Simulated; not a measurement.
# Ba2CuIO2, HSE06: a self-consistent calculation at fixed positions

Program: an electronic-structure code (development build), plane waves with its own PAW datasets. The cell is a known structure type with other elements put in, then strained and with its atoms displaced. It was generated, and needn't be a real material.

## Input

Lengths are in Å, energies in eV and positions fractional. Keys for the starting density, mixing and convergence are left out.

```yaml
crystal:
  lattice:
    - [4.518833, 0.159288, 0.061479]
    - [-2.121468, 3.870174, -0.032448]
    - [-2.072616, 1.232442, 10.234715]
  atoms:
    - { symbol: Ba, position: [0.744779, 0.254245, 0.24143], spin: 0.0 }
    - { symbol: Ba, position: [0.256523, 0.74567, 0.759051], spin: 0.0 }
    - { symbol: Cu, position: [0.495888, 0.490566, 0.503329], spin: 1.0 }
    - { symbol: I, position: [0.99983, 0.002367, 0.999932], spin: 0.0 }
    - { symbol: O, position: [0.440178, 0.561666, 0.3206], spin: 0.0 }
    - { symbol: O, position: [0.551738, 0.430836, 0.6812], spin: 0.0 }
kpoints:
  mp_grid: { grid: [3, 3, 1], shift: [0, 0, 0] }
magnetization:
  spin_polarized: true
scf:
  occupations: { method: fermi_dirac, width: 0.0733 }
hamiltonian:
  pseudopotentials: { kind: paw }
  xc: hse06
basis:
  ecutwfc: 420
```

## Result

The hybrid ran on the mesh above. Its free energy and density were then corrected to a 5×5×2 mesh, by adding the change that a PBE run showed between the two meshes.

- Free energy: -27191.5044 eV per cell, -4531.9174 eV per atom (its zero depends on the PAW datasets)
- Valence electrons: 68
- k-points at the start of the run: 5
- Spin: collinear, with every site's spin moment under 0.01 μB

Electrons near each atom are the smooth valence density's integral over a sphere (radii in Å: Ba 1.40, Cu 1.40, I 1.40, O 0.95). The spheres may overlap, only waves up to 11 Å⁻¹ are summed, and the values aren't ionic charges.

| Atom | Electrons |
|---|---|
| Ba 1 | 7.34 |
| Ba 2 | 7.34 |
| Cu 3 | 18.95 |
| I 4 | 15.17 |
| O 5 | 5.62 |
| O 6 | 5.64 |

Long-wave Fourier components of the smooth valence density, as its integral over the cell times exp(-iG·r), in electrons:

| h k l | d, Å | Re | Im |
|---|---|---|---|
| 0 0 1 | 10.263 | -6.44 | 0.42 |
| 0 0 2 | 5.132 | 10.8 | -0.58 |
| 1 0 0 | 4.016 | -14.1 | -0.67 |
| 0 1 0 | 3.912 | -13.7 | -1.37 |
| 1 0 -1 | 3.884 | 25.8 | 1.01 |
| 0 1 1 | 3.817 | 26.1 | 0.59 |
| 1 -1 -1 | 3.761 | -13.5 | 0.32 |
| 1 -1 0 | 3.711 | 25.7 | -0.28 |
| 1 0 1 | 3.611 | 37.4 | 0.07 |
| 0 1 -1 | 3.512 | 36.0 | 1.09 |
| 0 0 3 | 3.421 | 4.12 | 0.82 |
| 1 -1 -2 | 3.376 | 35.4 | 0.29 |
| 1 0 -2 | 3.341 | -1.37 | -0.90 |
| 0 1 2 | 3.317 | -2.06 | -0.38 |

This state isn't known to be the ground state.
